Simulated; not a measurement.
# Rh5B4Eu2, PBE: a self-consistent calculation at fixed positions

Program: an electronic-structure code (development build), plane waves with its own PAW datasets. The cell is strained, with displaced atoms. It was generated, and needn't be a real material.

## Input

Lengths are in Å, energies in eV and positions fractional. Keys for the starting density, mixing and convergence are left out.

```yaml
crystal:
  lattice:
    - [-5.550661, 0.003933, 0.00178]
    - [2.773509, 7.0e-05, 5.676428]
    - [2.77178, 4.996996, 0.000907]
  atoms:
    - { symbol: Rh, position: [0.485634, 0.970343, 0.016106] }
    - { symbol: B, position: [0.47736, 0.269947, 0.669968] }
    - { symbol: B, position: [0.816301, 0.269532, 0.330186] }
    - { symbol: B, position: [0.520071, 0.753103, 0.302772] }
    - { symbol: B, position: [0.200372, 0.728081, 0.69281] }
    - { symbol: Rh, position: [0.233365, 0.500005, 0.495432] }
    - { symbol: Rh, position: [0.720373, 0.46913, 0.508915] }
    - { symbol: Eu, position: [0.13857, 0.285096, 0.997707] }
    - { symbol: Eu, position: [0.841436, 0.711029, 0.987878] }
    - { symbol: Rh, position: [0.006709, 0.003741, 0.511699] }
    - { symbol: Rh, position: [0.49784, 0.005828, 0.499092] }
kpoints:
  mp_grid: { grid: [4, 3, 4], shift: [0.5, 0.5, 0.5] }
magnetization:
  spin_polarized: false
scf:
  occupations: { method: fermi_dirac }
  lower_state_search: "off"
hamiltonian:
  pseudopotentials: { kind: paw }
  xc: pbe
basis:
  ecutwfc: 420
```

## Result

- Free energy: -50164.3028 eV per cell, -4560.3912 eV per atom (its zero depends on the PAW datasets)
- Energy extrapolated to zero smearing: -50163.4402 eV per cell
- Valence electrons: 131
- k-points at the start of the run: 24
- Spin: not polarised

Electrons near each atom are the smooth valence density's integral over a sphere (radii in Å: Rh 1.40, B 1.15, Eu 1.40). The spheres may overlap, only waves up to 11 Å⁻¹ are summed, and the values aren't ionic charges.

| Atom | Electrons |
|---|---|
| Rh 1 | 16.64 |
| B 2 | 3.22 |
| B 3 | 3.06 |
| B 4 | 3.11 |
| B 5 | 2.90 |
| Rh 6 | 16.75 |
| Rh 7 | 16.81 |
| Eu 8 | 14.77 |
| Eu 9 | 14.76 |
| Rh 10 | 16.48 |
| Rh 11 | 16.53 |

Long-wave Fourier components of the smooth valence density, as its integral over the cell times exp(-iG·r), in electrons:

| h k l | d, Å | Re | Im |
|---|---|---|---|
| 0 1 0 | 5.677 | 7.49 | -1.06 |
| 0 0 1 | 4.999 | -19.7 | 1.11 |
| 1 0 0 | 4.466 | -2.31 | -1.33 |
| 1 -1 0 | 4.463 | -2.09 | 1.44 |
| 1 0 -1 | 4.460 | 1.57 | -2.48 |
| 1 -1 -1 | 4.460 | -0.78 | -0.07 |
| 0 1 1 | 3.753 | 6.79 | 4.69 |
| 0 1 -1 | 3.751 | 7.30 | 7.22 |
| 1 1 0 | 2.986 | -22.8 | -4.11 |
| 1 1 -1 | 2.984 | -28.2 | -6.26 |
| 1 -2 0 | 2.984 | -21.6 | 1.76 |
| 1 -2 -1 | 2.983 | -28.1 | 2.17 |
| 0 2 0 | 2.839 | 28.1 | 6.39 |
| 2 -1 -1 | 2.775 | -7.13 | -2.83 |

This state isn't known to be the ground state.
